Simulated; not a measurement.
# ReO3H6F3, r2SCAN: a self-consistent calculation at fixed positions

Program: an electronic-structure code (development build), plane waves with its own PAW datasets. The system is an isolated atom, molecule or cluster in a periodic box.

## Input

Lengths are in Å, energies in eV and positions fractional. Keys for the starting density, mixing and convergence are left out.

```yaml
crystal:
  lattice:
    - [15.44235, 0.0, 0.0]
    - [0.0, 14.928616, 0.0]
    - [0.0, 0.0, 14.296133]
  atoms:
    - { symbol: Re, position: [0.499374638, 0.518740391, 0.498980157] }
    - { symbol: O, position: [0.632407543, 0.52663105, 0.504548072] }
    - { symbol: H, position: [0.672387207, 0.536792036, 0.456248664] }
    - { symbol: H, position: [0.66593967, 0.523558492, 0.562460477] }
    - { symbol: O, position: [0.508211501, 0.381009128, 0.484156382] }
    - { symbol: H, position: [0.512656956, 0.353021668, 0.425239028] }
    - { symbol: H, position: [0.512353633, 0.338886853, 0.528697908] }
    - { symbol: O, position: [0.364961556, 0.5137318, 0.493728086] }
    - { symbol: H, position: [0.330125657, 0.514323417, 0.434391271] }
    - { symbol: H, position: [0.327612793, 0.503529847, 0.54628147] }
    - { symbol: F, position: [0.492718141, 0.661113147, 0.517943915] }
    - { symbol: F, position: [0.50194147, 0.537099202, 0.353879716] }
    - { symbol: F, position: [0.493022764, 0.504483466, 0.646120284] }
kpoints:
  mp_grid: { grid: [1, 1, 1], shift: [0.0, 0.0, 0.0] }
magnetization:
  spin_polarized: false
scf:
  occupations: { method: gaussian, width: 0.1303 }
  lower_state_search: "off"
hamiltonian:
  pseudopotentials: { kind: paw }
  xc: r2scan
basis:
  ecutwfc: 500
```

## Result

- Free energy: -15106.4083 eV per cell, -1162.0314 eV per atom (its zero depends on the PAW datasets)
- Energy extrapolated to zero smearing: -15106.3332 eV per cell
- Valence electrons: 60
- k-points at the start of the run: 1
- Spin: not polarised

Electrons near each atom are the smooth valence density's integral over a sphere (radii in Å: Re 1.40, O 0.95, H 0.66, F 0.96). The spheres may overlap, only waves up to 11 Å⁻¹ are summed, and the values aren't ionic charges.

| Atom | Electrons |
|---|---|
| Re 1 | 13.60 |
| O 2 | 6.07 |
| H 3 | 1.12 |
| H 4 | 1.01 |
| O 5 | 6.15 |
| H 6 | 1.10 |
| H 7 | 1.24 |
| O 8 | 6.02 |
| H 9 | 0.94 |
| H 10 | 1.06 |
| F 11 | 6.65 |
| F 12 | 6.68 |
| F 13 | 6.67 |

Long-wave Fourier components of the smooth valence density, as its integral over the cell times exp(-iG·r), in electrons:

| h k l | d, Å | Re | Im |
|---|---|---|---|
| 1 0 0 | 15.442 | -53.5 | -0.27 |
| 0 1 0 | 14.929 | -52.8 | 6.30 |
| 0 0 1 | 14.296 | -52.8 | -0.14 |
| 1 1 0 | 10.733 | 46.6 | -5.23 |
| 1 -1 0 | 10.733 | 46.5 | 5.84 |
| 1 0 1 | 10.491 | 46.5 | 0.28 |
| 1 0 -1 | 10.491 | 46.5 | 0.07 |
| 0 1 1 | 10.325 | 45.9 | -5.34 |
| 0 1 -1 | 10.325 | 46.0 | -5.61 |
| 1 1 1 | 8.583 | -39.9 | 4.41 |
| 1 1 -1 | 8.583 | -40.1 | 4.67 |
| 1 -1 1 | 8.583 | -39.8 | -5.03 |
| 1 -1 -1 | 8.583 | -39.9 | -4.87 |
| 2 0 0 | 7.721 | 38.8 | 0.34 |

This state isn't known to be the ground state.
